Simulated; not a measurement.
# Zr4P8, BLYP: a self-consistent calculation at fixed positions

Program: an electronic-structure code (development build), plane waves with its own PAW datasets. The cell is a slab in vacuum. It was generated, and needn't be a real material.

## Input

Lengths are in Å, energies in eV and positions fractional. Keys for the starting density, mixing and convergence are left out.

```yaml
crystal:
  lattice:
    - [8.536288, 0.0, 0.0]
    - [0.097178, -3.387967, 0.0]
    - [0.0, 0.0, 15.044403]
  atoms:
    - { symbol: Zr, position: [0.157985, 0.278062, 0.186844] }
    - { symbol: Zr, position: [0.660463, 0.78766, 0.164121] }
    - { symbol: Zr, position: [0.32352, 0.242086, 0.401702] }
    - { symbol: Zr, position: [0.835399, 0.734338, 0.368629] }
    - { symbol: P, position: [0.619686, 0.26585, 0.02863] }
    - { symbol: P, position: [0.1279, 0.793954, 0.318736] }
    - { symbol: P, position: [0.831276, 0.268563, 0.236684] }
    - { symbol: P, position: [0.374747, 0.77208, 0.105903] }
    - { symbol: P, position: [0.037353, 0.269464, 0.024615] }
    - { symbol: P, position: [0.508258, 0.760438, 0.316156] }
    - { symbol: P, position: [0.450595, 0.27029, 0.231001] }
    - { symbol: P, position: [0.961679, 0.769407, 0.115344] }
kpoints:
  mp_grid: { grid: [2, 5, 1], shift: [0.5, 0.0, 0.0] }
magnetization:
  spin_polarized: false
scf:
  occupations: { method: fermi_dirac }
  lower_state_search: "off"
hamiltonian:
  pseudopotentials: { kind: paw }
  xc: blyp
basis:
  ecutwfc: 420
```

## Result

- Free energy: -22865.4051 eV per cell, -1905.4504 eV per atom (its zero depends on the PAW datasets)
- Energy extrapolated to zero smearing: -22865.2429 eV per cell
- Valence electrons: 88
- k-points at the start of the run: 5
- Spin: not polarised

Electrons near each atom are the smooth valence density's integral over a sphere (radii in Å: Zr 1.40, P 1.39). The spheres may overlap, only waves up to 11 Å⁻¹ are summed, and the values aren't ionic charges.

| Atom | Electrons |
|---|---|
| Zr 1 | 10.32 |
| Zr 2 | 10.50 |
| Zr 3 | 10.06 |
| Zr 4 | 10.02 |
| P 5 | 4.15 |
| P 6 | 4.78 |
| P 7 | 4.93 |
| P 8 | 4.46 |
| P 9 | 4.51 |
| P 10 | 5.10 |
| P 11 | 5.19 |
| P 12 | 4.92 |

Long-wave Fourier components of the smooth valence density, as its integral over the cell times exp(-iG·r), in electrons:

| h k l | d, Å | Re | Im |
|---|---|---|---|
| 0 0 1 | 15.044 | 7.15 | -61.9 |
| 1 0 0 | 8.533 | -0.31 | -0.79 |
| 0 0 2 | 7.522 | -14.4 | -2.72 |
| 1 0 1 | 7.422 | 1.10 | 4.73 |
| 1 0 -1 | 7.422 | 1.70 | 3.92 |
| 1 0 2 | 5.643 | 2.58 | -0.96 |
| 1 0 -2 | 5.643 | -2.47 | -1.33 |
| 0 0 3 | 5.015 | -0.26 | -11.7 |
| 1 0 3 | 4.323 | 0.53 | 2.71 |
| 1 0 -3 | 4.323 | 4.07 | 1.55 |
| 2 0 0 | 4.266 | -6.40 | -0.40 |
| 2 0 1 | 4.104 | 6.01 | -9.25 |
| 2 0 -1 | 4.104 | 8.03 | -21.5 |
| 0 0 4 | 3.761 | -14.5 | 8.67 |

This state isn't known to be the ground state.
